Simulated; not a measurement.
# S4HgIn2, PBE: a self-consistent calculation at fixed positions

Program: an electronic-structure code (development build), plane waves with its own PAW datasets. The cell is a known structure type with other elements put in, then strained and with its atoms displaced. It was generated, and needn't be a real material.

## Input

Lengths are in Å, energies in eV and positions fractional. Keys for the starting density, mixing and convergence are left out.

```yaml
crystal:
  lattice:
    - [-0.00297, 5.528286, 0.02152]
    - [5.55641, -0.00297, 0.006285]
    - [2.770287, 2.74063, -5.666371]
  atoms:
    - { symbol: S, position: [0.363938, 0.397501, 0.729087] }
    - { symbol: S, position: [0.597104, 0.093041, 0.276166] }
    - { symbol: S, position: [0.90684, 0.864278, 0.730752] }
    - { symbol: S, position: [0.133022, 0.629828, 0.276895] }
    - { symbol: Hg, position: [0.993377, 0.994167, 0.007096] }
    - { symbol: In, position: [0.744676, 0.251459, 0.503594] }
    - { symbol: In, position: [0.485529, 0.500348, 0.001623] }
kpoints:
  mp_grid: { grid: [4, 4, 3], shift: [0.0, 0.5, 0.5] }
magnetization:
  spin_polarized: false
scf:
  occupations: { method: fermi_dirac, width: 0.0128 }
  lower_state_search: "off"
hamiltonian:
  pseudopotentials: { kind: paw }
  xc: pbe
basis:
  ecutwfc: 420
```

## Result

- Free energy: -28620.3128 eV per cell, -4088.6161 eV per atom (its zero depends on the PAW datasets)
- Energy extrapolated to zero smearing: -28620.3128 eV per cell
- Valence electrons: 70
- k-points at the start of the run: 24
- Spin: not polarised

Electrons near each atom are the smooth valence density's integral over a sphere (radii in Å: S 1.32, Hg 1.40, In 1.40). The spheres may overlap, only waves up to 11 Å⁻¹ are summed, and the values aren't ionic charges.

| Atom | Electrons |
|---|---|
| S 1 | 5.36 |
| S 2 | 5.34 |
| S 3 | 5.31 |
| S 4 | 5.34 |
| Hg 5 | 18.70 |
| In 6 | 11.56 |
| In 7 | 11.48 |

Long-wave Fourier components of the smooth valence density, as the integral over the cell of the density times exp(-iG·r), in electrons:

| h k l | d, Å | Re | Im |
|---|---|---|---|
| 0 0 1 | 5.680 | 14.4 | -0.58 |
| 0 1 0 | 4.996 | 6.24 | -8.10 |
| 0 1 1 | 4.987 | 6.73 | 8.70 |
| 1 0 0 | 4.986 | 6.11 | 8.29 |
| 1 0 1 | 4.956 | 6.62 | -9.30 |
| 1 -1 0 | 3.921 | 14.6 | 0.50 |
| 1 1 1 | 3.917 | 14.6 | 0.88 |
| 1 1 0 | 3.235 | 28.9 | 13.6 |
| 1 -1 -1 | 3.233 | 29.1 | -9.68 |
| 1 -1 1 | 3.221 | 29.7 | 11.9 |
| 1 1 2 | 3.214 | 28.9 | -11.3 |
| 1 0 -1 | 3.135 | 5.53 | -8.06 |
| 0 1 -1 | 3.132 | 4.96 | 9.34 |
| 0 1 2 | 3.126 | 4.61 | -8.76 |

This state isn't known to be the ground state.
